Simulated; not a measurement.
# EuRbO2, PBE with spin-orbit coupling: a self-consistent calculation at fixed positions

Program: an electronic-structure code (development build), plane waves with its own PAW datasets. The cell is strained, with displaced atoms. It was generated, and needn't be a real material.

## Input

Lengths are in Å, energies in eV and positions fractional. Keys for the starting density, mixing and convergence are left out.

```yaml
crystal:
  lattice:
    - [3.454035, 4.6e-05, 0.000163]
    - [-1.726977, 2.991284, -0.000192]
    - [-1.726707, 0.996847, 6.295629]
  atoms:
    - { symbol: Eu, position: [0.439137, 0.504284, 0.496294], spin: 7, spin_axis: [-0.26147, 0.15095, 0.95333] }
    - { symbol: Rb, position: [0.031518, 0.008385, 0.007198] }
    - { symbol: O, position: [0.202462, 0.78243, 0.649276] }
    - { symbol: O, position: [0.760349, 0.196587, 0.360093] }
kpoints:
  mp_grid: { grid: [6, 6, 3], shift: [0.0, 0.0, 0.0] }
magnetization:
  noncollinear: true
  spin_orbit: true
scf:
  occupations: { method: fermi_dirac, width: 0.0235 }
hamiltonian:
  pseudopotentials: { kind: paw_fr }
  xc: pbe
basis:
  ecutwfc: 420
```

## Result

- Free energy: -13181.2867 eV per cell, -3295.3217 eV per atom (its zero depends on the PAW datasets)
- Energy extrapolated to zero smearing: -13181.2831 eV per cell
- Valence electrons: 38
- k-points at the start of the run: 108
- Spin: spinor wavefunctions
- Total spin moment of the cell: about (-0.2, 0.1, 6.0) μB

Electrons near each atom are the smooth valence density's integral over a sphere (radii in Å: Eu 1.40, Rb 1.40, O 0.95). The spheres may overlap, only waves up to 11 Å⁻¹ are summed, and the values aren't ionic charges. The spin moments are the program's own, under a smooth weight round each atom that overlaps its neighbours', so an atom can show some of a neighbour's spin and they needn't add up to the total.

| Atom | Electrons | Spin moment (x, y, z), μB |
|---|---|---|
| Eu 1 | 15.34 | -0.16, 0.08, 5.70 |
| Rb 2 | 7.52 | 0.00, 0.00, 0.01 |
| O 3 | 5.73 | -0.01, 0.00, 0.17 |
| O 4 | 5.77 | -0.01, 0.00, 0.23 |

Long-wave Fourier components of the smooth valence density, as its integral over the cell times exp(-iG·r), in electrons:

| h k l | d, Å | Re | Im |
|---|---|---|---|
| 0 0 1 | 6.296 | -14.5 | -0.44 |
| 0 0 2 | 3.148 | 12.0 | 0.23 |
| 1 0 0 | 2.954 | -3.19 | -4.15 |
| 0 1 0 | 2.954 | -3.01 | 0.19 |
| 1 -1 -1 | 2.954 | -2.85 | -3.83 |
| 1 -1 0 | 2.852 | 4.34 | 2.69 |
| 1 0 -1 | 2.852 | 4.69 | 1.49 |
| 0 1 1 | 2.852 | 4.90 | -0.71 |
| 0 1 -1 | 2.527 | 16.2 | 0.03 |
| 1 0 1 | 2.527 | 16.0 | 2.89 |
| 1 -1 -2 | 2.527 | 16.0 | 3.26 |
| 1 -1 1 | 2.345 | 2.57 | -3.49 |
| 1 0 -2 | 2.345 | 2.33 | -1.57 |
| 0 1 2 | 2.345 | 1.72 | -0.50 |

This state isn't known to be the ground state.
